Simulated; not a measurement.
# Si2La2Zn2Ni2, PBE with spin-orbit coupling: a self-consistent calculation at fixed positions

Program: an electronic-structure code (development build), plane waves with its own PAW datasets. The cell is a known structure type with other elements put in, then strained and with its atoms displaced. It was generated, and needn't be a real material.

## Input

Lengths are in Å, energies in eV and positions fractional. Keys for the starting density, mixing and convergence are left out.

```yaml
crystal:
  lattice:
    - [4.051952, -0.017236, -0.002957]
    - [-0.017236, 4.09597, -0.012055]
    - [-0.006058, -0.024692, 8.260782]
  atoms:
    - { symbol: Si, position: [0.755888, 0.766893, 0.438924] }
    - { symbol: Si, position: [0.239514, 0.258941, 0.552852] }
    - { symbol: La, position: [0.256871, 0.263392, 0.188562] }
    - { symbol: La, position: [0.758803, 0.747399, 0.833847] }
    - { symbol: Zn, position: [0.75646, 0.757318, 0.175295] }
    - { symbol: Zn, position: [0.249394, 0.244434, 0.822226] }
    - { symbol: Ni, position: [0.742902, 0.256128, 0.511973] }
    - { symbol: Ni, position: [0.242003, 0.751551, 0.491534] }
kpoints:
  mp_grid: { grid: [5, 5, 2], shift: [0.0, 0.5, 0.5] }
magnetization:
  noncollinear: true
  spin_orbit: true
scf:
  occupations: { method: fermi_dirac, width: 0.0119 }
hamiltonian:
  pseudopotentials: { kind: paw_fr }
  xc: pbe
basis:
  ecutwfc: 420
```

## Result

- Free energy: -32099.9348 eV per cell, -4012.4919 eV per atom (its zero depends on the PAW datasets)
- Energy extrapolated to zero smearing: -32099.9337 eV per cell
- Valence electrons: 90
- k-points at the start of the run: 25
- Spin: spinor wavefunctions, with every site's spin moment under 0.01 μB

Electrons near each atom are the smooth valence density's integral over a sphere (radii in Å: Si 1.40, La 1.40, Zn 1.40, Ni 1.38). The spheres may overlap, only waves up to 11 Å⁻¹ are summed, and the values aren't ionic charges.

| Atom | Electrons |
|---|---|
| Si 1 | 4.58 |
| Si 2 | 4.66 |
| La 3 | 8.32 |
| La 4 | 8.30 |
| Zn 5 | 11.69 |
| Zn 6 | 11.61 |
| Ni 7 | 18.54 |
| Ni 8 | 18.56 |

Long-wave Fourier components of the smooth valence density, as its integral over the cell times exp(-iG·r), in electrons:

| h k l | d, Å | Re | Im |
|---|---|---|---|
| 0 0 1 | 8.261 | -22.4 | -0.30 |
| 0 0 2 | 4.130 | 14.4 | 0.37 |
| 0 1 0 | 4.096 | -0.17 | 0.01 |
| 1 0 0 | 4.052 | 0.81 | -0.02 |
| 0 1 -1 | 3.678 | -9.66 | 0.73 |
| 0 1 1 | 3.661 | 10.6 | 0.93 |
| 1 0 -1 | 3.640 | -6.41 | 0.76 |
| 1 0 1 | 3.636 | 6.39 | 0.94 |
| 0 1 -2 | 2.917 | -2.98 | 0.75 |
| 0 1 2 | 2.900 | 2.07 | 1.33 |
| 1 0 -2 | 2.895 | -9.55 | 0.71 |
| 1 -1 0 | 2.893 | -0.92 | -2.05 |
| 1 0 2 | 2.890 | 9.48 | 1.08 |
| 1 1 0 | 2.868 | 1.15 | 1.77 |

This state isn't known to be the ground state.
